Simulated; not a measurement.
# Nb, PBE: a self-consistent calculation at fixed positions

Program: an electronic-structure code (development build), plane waves with its own PAW datasets. The cell is a known structure type with other elements put in, then strained and with its atoms displaced. It was generated, and needn't be a real material.

## Input

Lengths are in Å, energies in eV and positions fractional. Keys for the starting density, mixing and convergence are left out.

```yaml
crystal:
  lattice:
    - [-1.733975, 1.685758, 1.435217]
    - [1.703878, -1.703749, 1.420513]
    - [1.762097, 1.731871, -1.457068]
  atoms:
    - { symbol: Nb, position: [0.931028, 0.852458, 0.961661] }
kpoints:
  mp_grid: { grid: [8, 8, 7], shift: [0.5, 0.5, 0.5] }
magnetization:
  spin_polarized: false
scf:
  occupations: { method: cold, width: 0.0407 }
  lower_state_search: "off"
hamiltonian:
  pseudopotentials: { kind: paw }
  xc: pbe
basis:
  ecutwfc: 420
```

## Result

- Free energy: -4552.0853 eV per cell, -4552.0853 eV per atom (its zero depends on the PAW datasets)
- Energy extrapolated to zero smearing: -4552.0854 eV per cell
- Valence electrons: 13
- k-points at the start of the run: 224
- Spin: not polarised

Electrons near each atom are the smooth valence density's integral over a sphere (radii in Å: Nb 1.40). The spheres may overlap, only waves up to 11 Å⁻¹ are summed, and the values aren't ionic charges.

| Atom | Electrons |
|---|---|
| Nb 1 | 11.68 |

Long-wave Fourier components of the smooth valence density, as its integral over the cell times exp(-iG·r), in electrons:

| h k l | d, Å | Re | Im |
|---|---|---|---|
| 0 0 1 | 2.453 | 5.11 | 1.25 |
| 1 -1 0 | 2.414 | 4.49 | -2.42 |
| 1 0 -1 | 2.226 | 4.40 | 0.86 |
| 0 1 -1 | 2.204 | 3.41 | 2.79 |
| 0 1 0 | 2.181 | 2.60 | 3.46 |
| 1 0 0 | 2.178 | 3.92 | 1.81 |
| 1 -1 -1 | 1.732 | 2.01 | -1.81 |
| 1 -1 1 | 1.708 | 2.53 | -0.65 |
| 1 1 -1 | 1.427 | 0.66 | 1.36 |
| 1 0 -2 | 1.380 | 1.34 | -0.06 |
| 0 1 -2 | 1.369 | 1.16 | 0.56 |
| 2 -1 -1 | 1.360 | 1.21 | -0.38 |
| 0 1 1 | 1.352 | 0.48 | 1.13 |
| 1 0 1 | 1.345 | 0.94 | 0.75 |

This state isn't known to be the ground state.
